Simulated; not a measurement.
# LiCl, PBE0: a self-consistent calculation at fixed positions

Program: an electronic-structure code (development build), plane waves with its own PAW datasets. The cell matches entry 1010326 of the Crystallography Open Database, at 1.007 times its volume per atom.

## Input

Lengths are in Å, energies in eV and positions fractional. Keys for the starting density, mixing and convergence are left out.

```yaml
crystal:
  lattice:
    - [0.0, 2.577389, 2.577389]
    - [2.577389, 0.0, 2.577389]
    - [2.577389, 2.577389, 0.0]
  atoms:
    - { symbol: Li, position: [0.0, 0.0, 0.0] }
    - { symbol: Cl, position: [0.5, 0.5, 0.5] }
kpoints:
  mp_grid: { grid: [4, 4, 4], shift: [0, 0, 0] }
magnetization:
  spin_polarized: false
scf:
  occupations: { method: gaussian, width: 0.2839 }
hamiltonian:
  pseudopotentials: { kind: paw }
  xc: pbe0
basis:
  ecutwfc: 420
```

## Result

The hybrid ran on the mesh above. Its free energy and density were then corrected to a 6×6×6 mesh, by adding the change that a PBE run showed between the two meshes.

- Free energy: -1288.9392 eV per cell, -644.4696 eV per atom (its zero depends on the PAW datasets)
- Valence electrons: 10
- k-points at the start of the run: 8
- Spin: not polarised

Electrons near each atom are the smooth valence density's integral over a sphere (radii in Å: Li 1.40, Cl 1.28). The spheres may overlap, only waves up to 11 Å⁻¹ are summed, and the values aren't ionic charges.

| Atom | Electrons |
|---|---|
| Li 1 | 2.61 |
| Cl 2 | 6.28 |

Long-wave Fourier components of the smooth valence density, as its integral over the cell times exp(-iG·r), in electrons:

| h k l | d, Å | Re | Im |
|---|---|---|---|
| 0 0 1 | 2.976 | -1.70 | 0.00 |
| 0 1 0 | 2.976 | -1.70 | 0.00 |
| 1 0 0 | 2.976 | -1.70 | 0.00 |
| 1 1 1 | 2.976 | -1.70 | 0.00 |
| 0 1 1 | 2.577 | 4.42 | 0.00 |
| 1 0 1 | 2.577 | 4.42 | 0.00 |
| 1 1 0 | 2.577 | 4.42 | 0.00 |
| 1 2 1 | 1.823 | 2.34 | 0.00 |
| 2 1 1 | 1.823 | 2.34 | 0.00 |
| 0 1 -1 | 1.823 | 2.34 | 0.00 |
| 1 0 -1 | 1.823 | 2.34 | 0.00 |
| 1 1 2 | 1.823 | 2.34 | 0.00 |
| 1 -1 0 | 1.823 | 2.34 | 0.00 |
| 0 1 2 | 1.554 | 0.96 | 0.00 |

This state isn't known to be the ground state.
